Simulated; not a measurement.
# Pb2Cu2Dy, r2SCAN: a self-consistent calculation at fixed positions

Program: an electronic-structure code (development build), plane waves with its own PAW datasets. The cell is a known structure type with other elements put in, at an estimated volume. It was generated, and needn't be a real material.

## Input

Lengths are in Å, energies in eV and positions fractional. Keys for the starting density, mixing and convergence are left out.

```yaml
crystal:
  lattice:
    - [0.0, 4.385555, 0.0]
    - [4.385555, 0.0, 0.0]
    - [2.192777, 2.192777, -5.790329]
  atoms:
    - { symbol: Pb, position: [0.38, 0.38, 0.24] }
    - { symbol: Pb, position: [0.62, 0.62, 0.76] }
    - { symbol: Cu, position: [0.75, 0.25, 0.5] }
    - { symbol: Cu, position: [0.25, 0.75, 0.5] }
    - { symbol: Dy, position: [0.0, 0.0, 0.0] }
kpoints:
  mp_grid: { grid: [5, 5, 3], shift: [0.5, 0.5, 0.0] }
magnetization:
  spin_polarized: false
scf:
  occupations: { method: fermi_dirac, width: 0.01 }
  lower_state_search: "off"
hamiltonian:
  pseudopotentials: { kind: paw }
  xc: r2scan
basis:
  ecutwfc: 500
```

## Result

- Free energy: -47718.0367 eV per cell, -9543.6073 eV per atom (its zero depends on the PAW datasets)
- Energy extrapolated to zero smearing: -47718.0298 eV per cell
- Valence electrons: 86
- k-points at the start of the run: 24
- Spin: not polarised

Electrons near each atom are the smooth valence density's integral over a sphere (radii in Å: Pb 1.40, Cu 1.40, Dy 1.40). The spheres may overlap, only waves up to 11 Å⁻¹ are summed, and the values aren't ionic charges.

| Atom | Electrons |
|---|---|
| Pb 1 | 12.32 |
| Pb 2 | 12.32 |
| Cu 3 | 18.51 |
| Cu 4 | 18.51 |
| Dy 5 | 17.78 |

Long-wave Fourier components of the smooth valence density, as its integral over the cell times exp(-iG·r), in electrons:

| h k l | d, Å | Re | Im |
|---|---|---|---|
| 0 0 1 | 5.790 | -16.5 | 0.00 |
| 1 0 1 | 4.101 | 0.82 | 0.00 |
| 0 1 0 | 4.101 | 0.81 | 0.00 |
| 0 1 1 | 4.101 | 0.82 | 0.00 |
| 1 0 0 | 4.101 | 0.81 | 0.00 |
| 1 -1 0 | 3.101 | -1.28 | 0.00 |
| 1 1 1 | 3.101 | -1.27 | 0.00 |
| 0 1 -1 | 2.898 | 21.5 | 0.00 |
| 1 0 2 | 2.898 | 21.5 | 0.00 |
| 1 0 -1 | 2.898 | 21.5 | 0.00 |
| 0 1 2 | 2.898 | 21.5 | 0.00 |
| 0 0 2 | 2.895 | 26.6 | 0.00 |
| 1 -1 1 | 2.734 | 40.5 | 0.00 |
| 1 1 0 | 2.734 | 40.5 | 0.00 |

This state isn't known to be the ground state.
